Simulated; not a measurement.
# Te4CdAl2, r2SCAN: a self-consistent calculation at fixed positions

Program: an electronic-structure code (development build), plane waves with its own PAW datasets. The cell is disordered. It was generated, and needn't be a real material.

## Input

Lengths are in Å, energies in eV and positions fractional. Keys for the starting density, mixing and convergence are left out.

```yaml
crystal:
  lattice:
    - [5.921047, -0.460978, 0.33624]
    - [-0.505337, 6.753579, 0.139211]
    - [0.362889, 0.337853, 6.198566]
  atoms:
    - { symbol: Te, position: [0.190382, 0.010367, 0.225521] }
    - { symbol: Te, position: [0.360586, 0.570054, 0.939651] }
    - { symbol: Te, position: [0.001665, 0.254518, 0.688237] }
    - { symbol: Te, position: [0.465791, 0.026083, 0.659704] }
    - { symbol: Cd, position: [0.901025, 0.735746, 0.678992] }
    - { symbol: Al, position: [0.699493, 0.957461, 0.091221] }
    - { symbol: Al, position: [0.862928, 0.400571, 0.215034] }
kpoints:
  mp_grid: { grid: [3, 3, 3], shift: [0.5, 0.0, 0.5] }
magnetization:
  spin_polarized: false
scf:
  occupations: { method: fermi_dirac }
  lower_state_search: "off"
hamiltonian:
  pseudopotentials: { kind: paw }
  xc: r2scan
basis:
  ecutwfc: 500
```

## Result

- Free energy: -37324.9204 eV per cell, -5332.1315 eV per atom (its zero depends on the PAW datasets)
- Energy extrapolated to zero smearing: -37324.8245 eV per cell
- Valence electrons: 90
- k-points at the start of the run: 14
- Spin: not polarised

Electrons near each atom are the smooth valence density's integral over a sphere (radii in Å: Te 1.40, Cd 1.40, Al 1.40). The spheres may overlap, only waves up to 11 Å⁻¹ are summed, and the values aren't ionic charges.

| Atom | Electrons |
|---|---|
| Te 1 | 13.93 |
| Te 2 | 13.91 |
| Te 3 | 13.91 |
| Te 4 | 13.90 |
| Cd 5 | 18.49 |
| Al 6 | 1.59 |
| Al 7 | 1.53 |

Long-wave Fourier components of the smooth valence density, as the integral over the cell of the density times exp(-iG·r), in electrons:

| h k l | d, Å | Re | Im |
|---|---|---|---|
| 0 1 0 | 6.671 | 13.5 | 6.12 |
| 0 0 1 | 6.156 | -3.33 | 29.0 |
| 1 0 0 | 5.837 | 11.5 | -12.7 |
| 1 -1 0 | 4.787 | 3.64 | -4.56 |
| 0 1 1 | 4.738 | -18.7 | -3.85 |
| 1 0 1 | 4.521 | -23.3 | -6.64 |
| 0 1 -1 | 4.337 | -8.17 | 10.7 |
| 1 1 0 | 4.082 | -8.84 | -6.57 |
| 1 0 -1 | 3.998 | 2.00 | -16.6 |
| 1 -1 1 | 3.849 | -3.28 | 8.28 |
| 1 -1 -1 | 3.713 | 13.8 | 17.2 |
| 1 1 1 | 3.645 | 7.41 | -15.2 |
| 0 2 0 | 3.335 | 2.71 | -13.5 |
| 1 1 -1 | 3.202 | 29.0 | 18.5 |

This state isn't known to be the ground state.
